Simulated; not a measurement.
# Ba6N4Ge4, r2SCAN: a self-consistent calculation at fixed positions

Program: an electronic-structure code (development build), plane waves with its own PAW datasets. The cell is strained, with displaced atoms. It was generated, and needn't be a real material.

## Input

Lengths are in Å, energies in eV and positions fractional. Keys for the starting density, mixing and convergence are left out.

```yaml
crystal:
  lattice:
    - [9.373481, -0.09006, 0.068012]
    - [-0.037885, 4.062143, -0.015938]
    - [-3.880118, 0.001323, 9.471792]
  atoms:
    - { symbol: Ba, position: [0.031488, 0.26763, 0.16593] }
    - { symbol: Ba, position: [0.975508, 0.74616, 0.827945] }
    - { symbol: "N", position: [0.053585, 0.242204, 0.665977] }
    - { symbol: "N", position: [0.91867, 0.791898, 0.307501] }
    - { symbol: "N", position: [0.177076, 0.229745, 0.999247] }
    - { symbol: "N", position: [0.796872, 0.736081, 0.01727] }
    - { symbol: Ge, position: [0.256463, 0.232025, 0.843148] }
    - { symbol: Ge, position: [0.766653, 0.769284, 0.159501] }
    - { symbol: Ge, position: [0.414195, 0.22718, 0.439463] }
    - { symbol: Ge, position: [0.580658, 0.763803, 0.54711] }
    - { symbol: Ba, position: [0.606323, 0.252619, 0.859977] }
    - { symbol: Ba, position: [0.395333, 0.756885, 0.157936] }
    - { symbol: Ba, position: [0.80818, 0.281401, 0.451398] }
    - { symbol: Ba, position: [0.182365, 0.794721, 0.547783] }
kpoints:
  mp_grid: { grid: [2, 5, 2], shift: [0.5, 0.0, 0.0] }
magnetization:
  spin_polarized: false
scf:
  occupations: { method: fermi_dirac }
  lower_state_search: "off"
hamiltonian:
  pseudopotentials: { kind: paw }
  xc: r2scan
basis:
  ecutwfc: 500
```

## Result

- Free energy: -54545.8567 eV per cell, -3896.1326 eV per atom (its zero depends on the PAW datasets)
- Energy extrapolated to zero smearing: -54545.7958 eV per cell
- Valence electrons: 136
- k-points at the start of the run: 10
- Spin: not polarised

Electrons near each atom are the smooth valence density's integral over a sphere (radii in Å: Ba 1.40, N 1.02, Ge 1.40). The spheres may overlap, only waves up to 11 Å⁻¹ are summed, and the values aren't ionic charges.

| Atom | Electrons |
|---|---|
| Ba 1 | 7.46 |
| Ba 2 | 7.42 |
| N 3 | 4.72 |
| N 4 | 5.03 |
| N 5 | 4.74 |
| N 6 | 5.12 |
| Ge 7 | 13.08 |
| Ge 8 | 14.85 |
| Ge 9 | 12.95 |
| Ge 10 | 12.94 |
| Ba 11 | 7.38 |
| Ba 12 | 7.37 |
| Ba 13 | 7.43 |
| Ba 14 | 7.42 |

Long-wave Fourier components of the smooth valence density, as the integral over the cell of the density times exp(-iG·r), in electrons:

| h k l | d, Å | Re | Im |
|---|---|---|---|
| 0 0 1 | 9.499 | -3.03 | -2.50 |
| 1 0 0 | 8.698 | 0.16 | 0.48 |
| 1 0 -1 | 8.089 | 0.28 | 0.31 |
| 1 0 1 | 5.479 | 30.8 | 0.07 |
| 1 0 -2 | 5.031 | -29.3 | 5.22 |
| 0 0 2 | 4.750 | 12.4 | 0.09 |
| 2 0 -1 | 4.667 | -40.0 | -0.84 |
| 2 0 0 | 4.349 | -6.12 | 2.63 |
| 0 1 0 | 4.061 | 6.58 | -0.01 |
| 2 0 -2 | 4.044 | 9.18 | -4.85 |
| 0 1 -1 | 3.745 | -16.8 | 0.11 |
| 0 1 1 | 3.724 | 12.9 | -0.68 |
| 1 -1 0 | 3.709 | 29.0 | -3.32 |
| 1 1 0 | 3.652 | -31.7 | -2.19 |

This state isn't known to be the ground state.
